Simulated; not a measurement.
# Au2Sc2Br4, r2SCAN: a self-consistent calculation at fixed positions

Program: an electronic-structure code (development build), plane waves with its own PAW datasets. The cell is a known structure type with other elements put in, at an estimated volume. It was generated, and needn't be a real material.

## Input

Lengths are in Å, energies in eV and positions fractional. Keys for the starting density, mixing and convergence are left out.

```yaml
crystal:
  lattice:
    - [2.026035, 3.509195, 0.0]
    - [-2.026035, 3.509195, 0.0]
    - [0.0, 0.0, 15.447062]
  atoms:
    - { symbol: Au, position: [0.3333, 0.3334, 0.25] }
    - { symbol: Au, position: [0.6666, 0.6667, 0.75] }
    - { symbol: Sc, position: [0.0, 0.0, 0.0] }
    - { symbol: Sc, position: [0.0, 0.0, 0.5] }
    - { symbol: Br, position: [0.3333, 0.3334, 0.0808] }
    - { symbol: Br, position: [0.6666, 0.6667, 0.5808] }
    - { symbol: Br, position: [0.3333, 0.3334, 0.4192] }
    - { symbol: Br, position: [0.6667, 0.6667, 0.9192] }
kpoints:
  mp_grid: { grid: [5, 5, 2], shift: [0.0, 0.0, 0.0] }
magnetization:
  spin_polarized: false
scf:
  occupations: { method: fermi_dirac, width: 0.0736 }
  lower_state_search: "off"
hamiltonian:
  pseudopotentials: { kind: paw }
  xc: r2scan
basis:
  ecutwfc: 500
```

## Result

- Free energy: -41783.7996 eV per cell, -5222.9750 eV per atom (its zero depends on the PAW datasets)
- Energy extrapolated to zero smearing: -41783.7526 eV per cell
- Valence electrons: 88
- k-points at the start of the run: 26
- Spin: not polarised

Electrons near each atom are the smooth valence density's integral over a sphere (radii in Å: Au 1.40, Sc 1.40, Br 1.40). The spheres may overlap, only waves up to 11 Å⁻¹ are summed, and the values aren't ionic charges.

| Atom | Electrons |
|---|---|
| Au 1 | 17.74 |
| Au 2 | 17.74 |
| Sc 3 | 9.64 |
| Sc 4 | 9.64 |
| Br 5 | 6.28 |
| Br 6 | 6.28 |
| Br 7 | 6.28 |
| Br 8 | 6.28 |

Long-wave Fourier components of the smooth valence density, as its integral over the cell times exp(-iG·r), in electrons:

| h k l | d, Å | Re | Im |
|---|---|---|---|
| 0 0 2 | 7.723 | -2.91 | 0.00 |
| 0 0 4 | 3.862 | 36.7 | 0.00 |
| 0 1 0 | 3.509 | -6.38 | 0.01 |
| 1 0 0 | 3.509 | -6.38 | -0.01 |
| 1 1 0 | 3.509 | -6.37 | 0.00 |
| 0 1 1 | 3.422 | -28.4 | 0.01 |
| 0 1 -1 | 3.422 | 28.4 | -0.01 |
| 1 0 1 | 3.422 | -28.4 | -0.01 |
| 1 0 -1 | 3.422 | 28.4 | 0.01 |
| 1 1 1 | 3.422 | 28.4 | 0.00 |
| 1 1 -1 | 3.422 | -28.4 | 0.00 |
| 0 1 2 | 3.195 | 22.2 | 0.00 |
| 0 1 -2 | 3.195 | 22.2 | 0.00 |
| 1 0 2 | 3.195 | 22.2 | 0.00 |

This state isn't known to be the ground state.
